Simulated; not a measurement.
# TaCe, a composed functional: a self-consistent calculation at fixed positions

Program: an electronic-structure code (development build), plane waves with its own PAW datasets. The cell is a crystal's, with a point defect. It was generated, and needn't be a real material.

## Input

Lengths are in Å, energies in eV and positions fractional. Keys for the starting density, mixing and convergence are left out.

```yaml
crystal:
  lattice:
    - [3.585358, 0.002882, 0.023401]
    - [0.002882, 3.502165, 0.030724]
    - [0.026113, 0.034285, 3.885784]
  atoms:
    - { symbol: Ta, position: [0.410024, 0.54227, 0.523571] }
    - { symbol: Ce, position: [0.926018, 0.000453, 0.092945] }
kpoints:
  mp_grid: { grid: [5, 5, 5], shift: [0.5, 0.0, 0.0] }
magnetization:
  spin_polarized: false
scf:
  occupations: { method: fermi_dirac, width: 0.0103 }
  lower_state_search: "off"
hamiltonian:
  pseudopotentials: { kind: paw }
  xc:
    exchange: { pbe: { weight: 1.0, kappa: 1.277, mu: 0.1077 } }
    correlation: { pbe: { weight: 1.0, beta: 0.0333 } }
basis:
  ecutwfc: 420
```

## Result

- Free energy: -16272.9903 eV per cell, -8136.4952 eV per atom (its zero depends on the PAW datasets)
- Energy extrapolated to zero smearing: -16272.9889 eV per cell
- Valence electrons: 25
- k-points at the start of the run: 63
- Spin: not polarised

Electrons near each atom are the smooth valence density's integral over a sphere (radii in Å: Ta 1.40, Ce 1.40). The spheres may overlap, only waves up to 11 Å⁻¹ are summed, and the values aren't ionic charges.

| Atom | Electrons |
|---|---|
| Ta 1 | 11.11 |
| Ce 2 | 9.58 |

Long-wave Fourier components of the smooth valence density, as its integral over the cell times exp(-iG·r), in electrons:

| h k l | d, Å | Re | Im |
|---|---|---|---|
| 0 0 1 | 3.885 | -2.88 | -2.45 |
| 1 0 0 | 3.585 | -1.30 | -1.54 |
| 0 1 0 | 3.502 | -1.65 | 2.03 |
| 1 0 1 | 2.652 | 8.58 | 1.83 |
| 0 1 1 | 2.624 | 7.91 | -4.10 |
| 1 0 -1 | 2.618 | 5.83 | 6.53 |
| 0 1 -1 | 2.579 | 8.05 | 1.20 |
| 1 1 0 | 2.507 | 7.66 | 2.89 |
| 1 -1 0 | 2.503 | 6.20 | 5.17 |
| 1 1 1 | 2.128 | -1.92 | -0.80 |
| 1 -1 -1 | 2.107 | -1.19 | -1.56 |
| 1 -1 1 | 2.101 | -1.11 | -2.59 |
| 1 1 -1 | 2.086 | -2.46 | -0.07 |
| 0 0 2 | 1.942 | 3.50 | -2.13 |

This state isn't known to be the ground state.
